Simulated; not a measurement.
# PF2, r2SCAN: a self-consistent calculation at fixed positions

Program: an electronic-structure code (development build), plane waves with its own PAW datasets. The system is an isolated atom, molecule or cluster in a periodic box.

## Input

Lengths are in Å, energies in eV and positions fractional. Keys for the starting density, mixing and convergence are left out.

```yaml
crystal:
  lattice:
    - [9.746957, 0.0, 0.0]
    - [0.0, 9.350049, 0.0]
    - [0.0, 0.0, 8.669676]
  atoms:
    - { symbol: P, position: [0.4666537, 0.429323705, 0.547922337], spin: 1.0 }
    - { symbol: F, position: [0.608700323, 0.432365278, 0.452077663] }
    - { symbol: F, position: [0.391299677, 0.570676295, 0.463469521] }
kpoints:
  mp_grid: { grid: [1, 1, 1], shift: [0.0, 0.0, 0.0] }
magnetization:
  spin_polarized: true
scf:
  occupations: { method: gaussian, width: 0.0788 }
hamiltonian:
  pseudopotentials: { kind: paw }
  xc: r2scan
basis:
  ecutwfc: 500
```

## Result

- Free energy: -2377.7474 eV per cell, -792.5825 eV per atom (its zero depends on the PAW datasets)
- Energy extrapolated to zero smearing: -2377.7474 eV per cell
- Valence electrons: 19
- k-points at the start of the run: 1
- Spin: collinear
- Total spin moment of the cell: about 1.0 μB

Electrons near each atom are the smooth valence density's integral over a sphere (radii in Å: P 1.39, F 0.96). The spheres may overlap, only waves up to 11 Å⁻¹ are summed, and the values aren't ionic charges. The spin moments are the program's own, from other spheres that don't overlap.

| Atom | Electrons | Spin moment, μB |
|---|---|---|
| P 1 | 5.77 | 0.15 |
| F 2 | 6.79 | 0.07 |
| F 3 | 6.75 | 0.06 |

Long-wave Fourier components of the smooth valence density, as its integral over the cell times exp(-iG·r), in electrons:

| h k l | d, Å | Re | Im |
|---|---|---|---|
| 1 0 0 | 9.747 | -14.9 | -0.92 |
| 0 1 0 | 9.350 | -16.3 | -1.69 |
| 0 0 1 | 8.670 | -17.2 | -2.38 |
| 1 1 0 | 6.747 | 16.0 | 2.19 |
| 1 -1 0 | 6.747 | 9.59 | -0.82 |
| 1 0 1 | 6.478 | 14.0 | 2.47 |
| 1 0 -1 | 6.478 | 13.0 | -0.75 |
| 0 1 1 | 6.357 | 15.2 | 3.52 |
| 0 1 -1 | 6.357 | 14.5 | -0.82 |
| 1 1 1 | 5.325 | -15.4 | -4.36 |
| 1 1 -1 | 5.325 | -13.9 | 0.64 |
| 1 -1 1 | 5.325 | -8.70 | 0.09 |
| 1 -1 -1 | 5.325 | -8.43 | 1.05 |
| 2 0 0 | 4.873 | 5.43 | 1.36 |

This state isn't known to be the ground state.
